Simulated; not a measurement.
# Tm2Ge4, r2SCAN: a self-consistent calculation at fixed positions

Program: an electronic-structure code (development build), plane waves with its own PAW datasets. The cell is strained, with displaced atoms. It was generated, and needn't be a real material.

## Input

Lengths are in Å, energies in eV and positions fractional. Keys for the starting density, mixing and convergence are left out.

```yaml
crystal:
  lattice:
    - [3.80691, -0.055715, -0.017052]
    - [2.013011, -7.692947, 0.027874]
    - [0.016469, 0.017879, -3.769335]
  atoms:
    - { symbol: Tm, position: [0.102738, 0.784902, 0.749274] }
    - { symbol: Tm, position: [0.924796, 0.202085, 0.246495] }
    - { symbol: Ge, position: [0.744035, 0.508796, 0.76594] }
    - { symbol: Ge, position: [0.273186, 0.490581, 0.244601] }
    - { symbol: Ge, position: [0.448743, 0.103449, 0.758228] }
    - { symbol: Ge, position: [0.529294, 0.902631, 0.229656] }
kpoints:
  mp_grid: { grid: [5, 3, 5], shift: [0.0, 0.0, 0.0] }
magnetization:
  spin_polarized: false
scf:
  occupations: { method: fermi_dirac }
  lower_state_search: standard
hamiltonian:
  pseudopotentials: { kind: paw }
  xc: r2scan
basis:
  ecutwfc: 500
```

## Result

- Free energy: -43057.7203 eV per cell, -7176.2867 eV per atom (its zero depends on the PAW datasets)
- Energy extrapolated to zero smearing: -43057.4255 eV per cell
- Valence electrons: 102
- k-points at the start of the run: 38
- Spin: not polarised

Electrons near each atom are the smooth valence density's integral over a sphere (radii in Å: Tm 1.40, Ge 1.40). The spheres may overlap, only waves up to 11 Å⁻¹ are summed, and the values aren't ionic charges.

| Atom | Electrons |
|---|---|
| Tm 1 | 21.08 |
| Tm 2 | 21.13 |
| Ge 3 | 13.10 |
| Ge 4 | 13.09 |
| Ge 5 | 13.35 |
| Ge 6 | 13.32 |

Long-wave Fourier components of the smooth valence density, as the integral over the cell of the density times exp(-iG·r), in electrons:

| h k l | d, Å | Re | Im |
|---|---|---|---|
| 0 1 0 | 7.662 | 6.01 | -0.01 |
| 0 2 0 | 3.831 | -2.52 | -2.72 |
| 0 0 1 | 3.769 | 3.75 | 0.02 |
| 1 1 0 | 3.719 | 6.34 | -2.23 |
| 1 0 0 | 3.669 | 6.83 | -3.92 |
| 0 1 -1 | 3.395 | 21.7 | 1.52 |
| 0 1 1 | 3.369 | -21.2 | -1.42 |
| 1 2 0 | 3.095 | -25.2 | -0.30 |
| 1 -1 0 | 3.010 | -18.5 | -0.08 |
| 0 2 -1 | 2.700 | -3.29 | 2.26 |
| 0 2 1 | 2.674 | 6.28 | -1.50 |
| 1 1 1 | 2.656 | -9.87 | -1.61 |
| 1 0 1 | 2.644 | 0.63 | 0.74 |
| 1 1 -1 | 2.639 | 7.24 | -0.79 |

This state isn't known to be the ground state. Spin polarisation was switched off, and a magnetic state may lie much lower.
